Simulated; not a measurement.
# PrCl3, PBE: a self-consistent calculation at fixed positions

Program: an electronic-structure code (development build), plane waves with its own PAW datasets. The system is an isolated atom, molecule or cluster in a periodic box.

## Input

Lengths are in Å, energies in eV and positions fractional. Keys for the starting density, mixing and convergence are left out.

```yaml
crystal:
  lattice:
    - [13.968989, 0.0, 0.0]
    - [0.0, 13.968989, 0.0]
    - [0.0, 0.0, 13.968989]
  atoms:
    - { symbol: Pr, position: [0.5, 0.5, 0.5], spin: 2 }
    - { symbol: Cl, position: [0.716312526, 0.5, 0.5] }
    - { symbol: Cl, position: [0.391843737, 0.687332143, 0.5] }
    - { symbol: Cl, position: [0.391843737, 0.312667857, 0.5] }
kpoints:
  mp_grid: { grid: [1, 1, 1], shift: [0.0, 0.0, 0.0] }
magnetization:
  spin_polarized: true
scf:
  occupations: { method: fermi_dirac }
hamiltonian:
  pseudopotentials: { kind: paw }
  xc: pbe
basis:
  ecutwfc: 420
```

## Result

- Free energy: -10177.7882 eV per cell, -2544.4471 eV per atom (its zero depends on the PAW datasets)
- Energy extrapolated to zero smearing: -10177.6792 eV per cell
- Valence electrons: 34
- k-points at the start of the run: 1 (the crystal's symmetry wasn't imposed)
- Spin: collinear
- Total spin moment of the cell: about 2.0 μB

Electrons near each atom are the smooth valence density's integral over a sphere (radii in Å: Pr 1.40, Cl 1.28). The spheres may overlap, only waves up to 11 Å⁻¹ are summed, and the values aren't ionic charges. The spin moments are the program's own, from other spheres that don't overlap.

| Atom | Electrons | Spin moment, μB |
|---|---|---|
| Pr 1 | 10.18 | 2.25 |
| Cl 2 | 6.08 | -0.08 |
| Cl 3 | 6.08 | -0.08 |
| Cl 4 | 6.08 | -0.08 |

Long-wave Fourier components of the smooth valence density, as its integral over the cell times exp(-iG·r), in electrons:

| h k l | d, Å | Re | Im |
|---|---|---|---|
| 0 0 1 | 13.969 | -32.8 | 0.00 |
| 0 1 0 | 13.969 | -24.0 | 0.00 |
| 1 0 0 | 13.969 | -24.0 | -1.96 |
| 0 1 1 | 9.878 | 23.2 | 0.00 |
| 0 1 -1 | 9.878 | 23.2 | 0.00 |
| 1 0 1 | 9.878 | 23.2 | 1.89 |
| 1 0 -1 | 9.878 | 23.2 | 1.89 |
| 1 1 0 | 9.878 | 16.5 | -3.38 |
| 1 -1 0 | 9.878 | 16.5 | -3.38 |
| 1 1 1 | 8.065 | -16.0 | 3.26 |
| 1 1 -1 | 8.065 | -16.0 | 3.26 |
| 1 -1 1 | 8.065 | -16.0 | 3.26 |
| 1 -1 -1 | 8.065 | -16.0 | 3.26 |
| 0 0 2 | 6.984 | 29.5 | 0.00 |

This state isn't known to be the ground state.
